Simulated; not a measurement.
# Ga2P2O6H2, r2SCAN: a self-consistent calculation at fixed positions

Program: an electronic-structure code (development build), plane waves with its own PAW datasets. The cell is a known structure type with other elements put in, at an estimated volume. It was generated, and needn't be a real material.

## Input

Lengths are in Å, energies in eV and positions fractional. Keys for the starting density, mixing and convergence are left out.

```yaml
crystal:
  lattice:
    - [4.51383, 0.0, 3.88243]
    - [3.42009, -5.967913, 0.0]
    - [2.326349, 0.0, -3.88243]
  atoms:
    - { symbol: Ga, position: [0.75608, 0.27076, 0.82781] }
    - { symbol: Ga, position: [0.02684, 0.72924, 0.59857] }
    - { symbol: P, position: [0.36444, 0.27832, 0.25664] }
    - { symbol: P, position: [0.64276, 0.72168, 0.03496] }
    - { symbol: O, position: [0.5957, 0.1586, 0.1785] }
    - { symbol: O, position: [0.7543, 0.8414, 0.8371] }
    - { symbol: O, position: [0.1453, 0.4368, 0.9722] }
    - { symbol: O, position: [0.5821, 0.5632, 0.909] }
    - { symbol: O, position: [0.4087, 0.3864, 0.4878] }
    - { symbol: O, position: [0.7951, 0.6136, 0.3742] }
    - { symbol: H, position: [0.266069, 0.142695, 0.379475] }
    - { symbol: H, position: [0.408764, 0.857305, 0.02217] }
kpoints:
  mp_grid: { grid: [4, 3, 4], shift: [0.5, 0.0, 0.5] }
magnetization:
  spin_polarized: false
scf:
  occupations: { method: cold, width: 0.0237 }
  lower_state_search: "off"
hamiltonian:
  pseudopotentials: { kind: paw }
  xc: r2scan
basis:
  ecutwfc: 500
```

## Result

- Free energy: -12542.4346 eV per cell, -1045.2029 eV per atom (its zero depends on the PAW datasets)
- Energy extrapolated to zero smearing: -12542.4346 eV per cell
- Valence electrons: 74
- k-points at the start of the run: 24
- Spin: not polarised

Electrons near each atom are the smooth valence density's integral over a sphere (radii in Å: Ga 1.40, P 1.39, O 0.95, H 0.66). The spheres may overlap, only waves up to 11 Å⁻¹ are summed, and the values aren't ionic charges.

| Atom | Electrons |
|---|---|
| Ga 1 | 11.69 |
| Ga 2 | 11.69 |
| P 3 | 9.83 |
| P 4 | 9.83 |
| O 5 | 5.98 |
| O 6 | 5.98 |
| O 7 | 5.97 |
| O 8 | 5.97 |
| O 9 | 5.97 |
| O 10 | 5.97 |
| H 11 | 0.85 |
| H 12 | 0.85 |

Long-wave Fourier components of the smooth valence density, as its integral over the cell times exp(-iG·r), in electrons:

| h k l | d, Å | Re | Im |
|---|---|---|---|
| 0 1 0 | 5.968 | -15.9 | 0.00 |
| 1 0 0 | 5.266 | -2.75 | 17.3 |
| 1 1 0 | 5.266 | -2.75 | 17.3 |
| 0 0 1 | 4.178 | 4.79 | 10.6 |
| 0 1 1 | 4.178 | -4.79 | -10.6 |
| 1 -1 0 | 3.293 | 0.90 | -10.3 |
| 1 2 0 | 3.293 | 0.91 | -10.3 |
| 1 1 -1 | 3.254 | 2.23 | -20.6 |
| 1 -1 -1 | 3.254 | -2.24 | 20.6 |
| 0 2 0 | 2.984 | -16.6 | 0.00 |
| 0 1 -1 | 2.969 | 5.00 | -5.81 |
| 0 2 1 | 2.969 | -5.01 | -5.80 |
| 2 1 0 | 2.934 | 2.11 | 11.6 |
| 1 0 1 | 2.882 | -15.0 | 15.6 |

This state isn't known to be the ground state.
